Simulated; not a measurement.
# TaBr2, PBE: a self-consistent calculation at fixed positions

Program: an electronic-structure code (development build), plane waves with its own PAW datasets. The system is an isolated atom, molecule or cluster in a periodic box.

## Input

Lengths are in Å, energies in eV and positions fractional. Keys for the starting density, mixing and convergence are left out.

```yaml
crystal:
  lattice:
    - [11.59346, 0.0, 0.0]
    - [0.0, 11.59346, 0.0]
    - [0.0, 0.0, 11.59346]
  atoms:
    - { symbol: Ta, position: [0.5, 0.5, 0.5], spin: -2.0 }
    - { symbol: Br, position: [0.696189857, 0.5, 0.636102892], spin: -0.71 }
    - { symbol: Br, position: [0.303810143, 0.5, 0.636102892], spin: -0.71 }
kpoints:
  mp_grid: { grid: [1, 1, 1], shift: [0.0, 0.0, 0.0] }
magnetization:
  spin_polarized: true
scf:
  occupations: { method: fermi_dirac }
hamiltonian:
  pseudopotentials: { kind: paw }
  xc: pbe
basis:
  ecutwfc: 420
```

## Result

- Free energy: -15495.1833 eV per cell, -5165.0611 eV per atom (its zero depends on the PAW datasets)
- Valence electrons: 27
- Spin: collinear
- Total spin moment of the cell: about -3.0 μB

Electrons near each atom are the smooth valence density's integral over a sphere (radii in Å: Ta 1.40, Br 1.40). The spheres may overlap, only waves up to 11 Å⁻¹ are summed, and the values aren't ionic charges. The spin moments are the program's own, from other spheres that don't overlap.

| Atom | Electrons | Spin moment, μB |
|---|---|---|
| Ta 1 | 10.70 | -1.79 |
| Br 2 | 5.96 | 0.04 |
| Br 3 | 5.96 | 0.04 |

Long-wave Fourier components of the smooth valence density, as its integral over the cell times exp(-iG·r), in electrons:

| h k l | d, Å | Re | Im |
|---|---|---|---|
| 0 0 1 | 11.594 | -20.8 | 10.2 |
| 0 1 0 | 11.594 | -25.4 | 0.00 |
| 1 0 0 | 11.594 | -16.5 | 0.00 |
| 0 1 1 | 8.198 | 19.7 | -9.59 |
| 0 1 -1 | 8.198 | 19.7 | 9.59 |
| 1 0 1 | 8.198 | 14.1 | -3.27 |
| 1 0 -1 | 8.198 | 14.1 | 3.27 |
| 1 1 0 | 8.198 | 15.6 | 0.00 |
| 1 -1 0 | 8.198 | 15.6 | 0.00 |
| 1 1 1 | 6.694 | -13.4 | 3.07 |
| 1 1 -1 | 6.694 | -13.4 | -3.07 |
| 1 -1 1 | 6.694 | -13.4 | 3.07 |
| 1 -1 -1 | 6.694 | -13.4 | -3.07 |
| 0 0 2 | 5.797 | 8.79 | -11.2 |

This state isn't known to be the ground state.
